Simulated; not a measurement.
# BrBi2O4Yb, r2SCAN +U: a self-consistent calculation at fixed positions

Program: an electronic-structure code (development build), plane waves with its own PAW datasets. The cell is a slab in vacuum. It was generated, and needn't be a real material.

## Input

Lengths are in Å, energies in eV and positions fractional. Keys for the starting density, mixing and convergence are left out.

```yaml
crystal:
  lattice:
    - [10.166263, 0.0, 0.0]
    - [-0.003498, 3.952927, 0.0]
    - [0.0, 0.0, 14.484453]
  atoms:
    - { symbol: Br, position: [0.493299, 0.99386, 0.060444] }
    - { symbol: Bi, position: [0.572833, 0.512334, 0.239286] }
    - { symbol: Bi, position: [0.210807, 0.48757, 0.110791] }
    - { symbol: O, position: [0.848357, 0.04886, 0.014708] }
    - { symbol: O, position: [0.780557, 0.475425, 0.141857] }
    - { symbol: O, position: [0.100536, 0.030545, 0.101409] }
    - { symbol: O, position: [0.003532, 0.525271, 0.220026] }
    - { symbol: Yb, position: [0.894556, 0.981991, 0.183322], spin: 1.0 }
kpoints:
  mp_grid: { grid: [2, 5, 1], shift: [0.0, 0.5, 0.0] }
magnetization:
  spin_polarized: true
scf:
  occupations: { method: fermi_dirac, width: 0.0915 }
hamiltonian:
  pseudopotentials: { kind: paw }
  xc: r2scan
  hubbard:
    projectors: atomic
    sites: [{ species: Yb, l: f, u: 6.88, j: 0.59 }]
basis:
  ecutwfc: 500
```

## Result

- Free energy: -43688.8428 eV per cell, -5461.1054 eV per atom (its zero depends on the PAW datasets)
- Energy extrapolated to zero smearing: -43688.8133 eV per cell
- Valence electrons: 85
- k-points at the start of the run: 6
- Spin: collinear
- Total spin moment of the cell: about -0.3 μB

Electrons near each atom are the smooth valence density's integral over a sphere (radii in Å: Br 1.40, Bi 1.40, O 0.95, Yb 1.40). The spheres may overlap, only waves up to 11 Å⁻¹ are summed, and the values aren't ionic charges. The spin moments are the program's own, from other spheres that don't overlap.

| Atom | Electrons | Spin moment, μB |
|---|---|---|
| Br 1 | 5.96 | 0.05 |
| Bi 2 | 12.54 | 0.09 |
| Bi 3 | 12.52 | 0.01 |
| O 4 | 5.16 | -1.52 |
| O 5 | 5.47 | -0.17 |
| O 6 | 5.59 | -0.01 |
| O 7 | 5.56 | -0.04 |
| Yb 8 | 21.76 | 0.98 |

Eigenvalues of the Hubbard occupation matrices (spin up; spin down):

- Yb 8 4f: 1.00 1.00 1.00 1.00 1.00 1.00 1.00; 0.04 1.00 1.00 1.00 1.00 1.00 1.00

Long-wave Fourier components of the smooth valence density, as its integral over the cell times exp(-iG·r), in electrons:

| h k l | d, Å | Re | Im |
|---|---|---|---|
| 0 0 1 | 14.485 | 43.5 | -62.1 |
| 1 0 0 | 10.166 | 17.7 | 13.6 |
| 1 0 1 | 8.321 | 24.6 | -12.2 |
| 1 0 -1 | 8.321 | -0.84 | 15.1 |
| 0 0 2 | 7.242 | -20.2 | -49.4 |
| 1 0 2 | 5.899 | -3.25 | -31.7 |
| 1 0 -2 | 5.899 | -6.48 | 4.18 |
| 2 0 0 | 5.083 | 7.59 | 7.09 |
| 0 0 3 | 4.828 | -29.3 | -1.41 |
| 2 0 1 | 4.796 | 1.15 | -3.44 |
| 2 0 -1 | 4.796 | -7.09 | 15.1 |
| 1 0 3 | 4.361 | -34.9 | -10.2 |
| 1 0 -3 | 4.361 | -1.40 | -3.39 |
| 2 0 2 | 4.161 | -6.75 | 1.57 |

This state isn't known to be the ground state.
